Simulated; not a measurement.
# Bi4La2Au2, r2SCAN: a self-consistent calculation at fixed positions

Program: an electronic-structure code (development build), plane waves with its own PAW datasets. The cell is a known structure type with other elements put in, at an estimated volume, with no exact symmetry. It was generated, and needn't be a real material.

## Input

Lengths are in Å, energies in eV and positions fractional. Keys for the starting density, mixing and convergence are left out.

```yaml
crystal:
  lattice:
    - [4.60823046, -0.01876159, -0.0211802]
    - [-0.01876159, 4.56438551, 0.05653121]
    - [-0.04552029, 0.12150072, 9.55150657]
  atoms:
    - { symbol: Bi, position: [0.259826, 0.249811, 0.831621] }
    - { symbol: Bi, position: [0.769027, 0.761842, 0.176867] }
    - { symbol: La, position: [0.752206, 0.756406, 0.763041] }
    - { symbol: La, position: [0.240936, 0.255992, 0.232471] }
    - { symbol: Bi, position: [0.743277, 0.249679, 0.481443] }
    - { symbol: Bi, position: [0.25242, 0.750365, 0.502678] }
    - { symbol: Au, position: [0.728378, 0.24993, 0.015029] }
    - { symbol: Au, position: [0.223259, 0.773386, 0.994331] }
kpoints:
  mp_grid: { grid: [4, 4, 2], shift: [0.5, 0.5, 0.0] }
magnetization:
  spin_polarized: false
scf:
  occupations: { method: fermi_dirac }
  lower_state_search: "off"
hamiltonian:
  pseudopotentials: { kind: paw }
  xc: r2scan
basis:
  ecutwfc: 500
```

## Result

- Free energy: -88505.1544 eV per cell, -11063.1443 eV per atom (its zero depends on the PAW datasets)
- Energy extrapolated to zero smearing: -88505.1185 eV per cell
- Valence electrons: 120
- k-points at the start of the run: 16
- Spin: not polarised

Electrons near each atom are the smooth valence density's integral over a sphere (radii in Å: Bi 1.40, La 1.40, Au 1.40). The spheres may overlap, only waves up to 11 Å⁻¹ are summed, and the values aren't ionic charges.

| Atom | Electrons |
|---|---|
| Bi 1 | 13.08 |
| Bi 2 | 13.09 |
| La 3 | 8.24 |
| La 4 | 8.30 |
| Bi 5 | 12.94 |
| Bi 6 | 12.93 |
| Au 7 | 18.08 |
| Au 8 | 18.08 |

Long-wave Fourier components of the smooth valence density, as its integral over the cell times exp(-iG·r), in electrons:

| h k l | d, Å | Re | Im |
|---|---|---|---|
| 0 0 1 | 9.549 | 23.1 | -2.77 |
| 0 0 2 | 4.774 | 26.6 | 0.70 |
| 1 0 0 | 4.608 | 0.98 | -0.02 |
| 0 1 0 | 4.563 | 3.14 | -0.24 |
| 1 0 -1 | 4.165 | -8.07 | 1.03 |
| 0 1 1 | 4.158 | 5.35 | -0.99 |
| 1 0 1 | 4.135 | 10.8 | -2.21 |
| 0 1 -1 | 4.078 | -0.55 | -0.70 |
| 0 1 2 | 3.341 | 13.2 | -0.81 |
| 1 0 -2 | 3.331 | -14.3 | -0.22 |
| 1 0 2 | 3.300 | 12.8 | -2.06 |
| 0 1 -2 | 3.258 | -9.93 | -0.18 |
| 1 -1 0 | 3.255 | -15.5 | -6.23 |
| 1 1 0 | 3.229 | 16.2 | 4.52 |

This state isn't known to be the ground state.
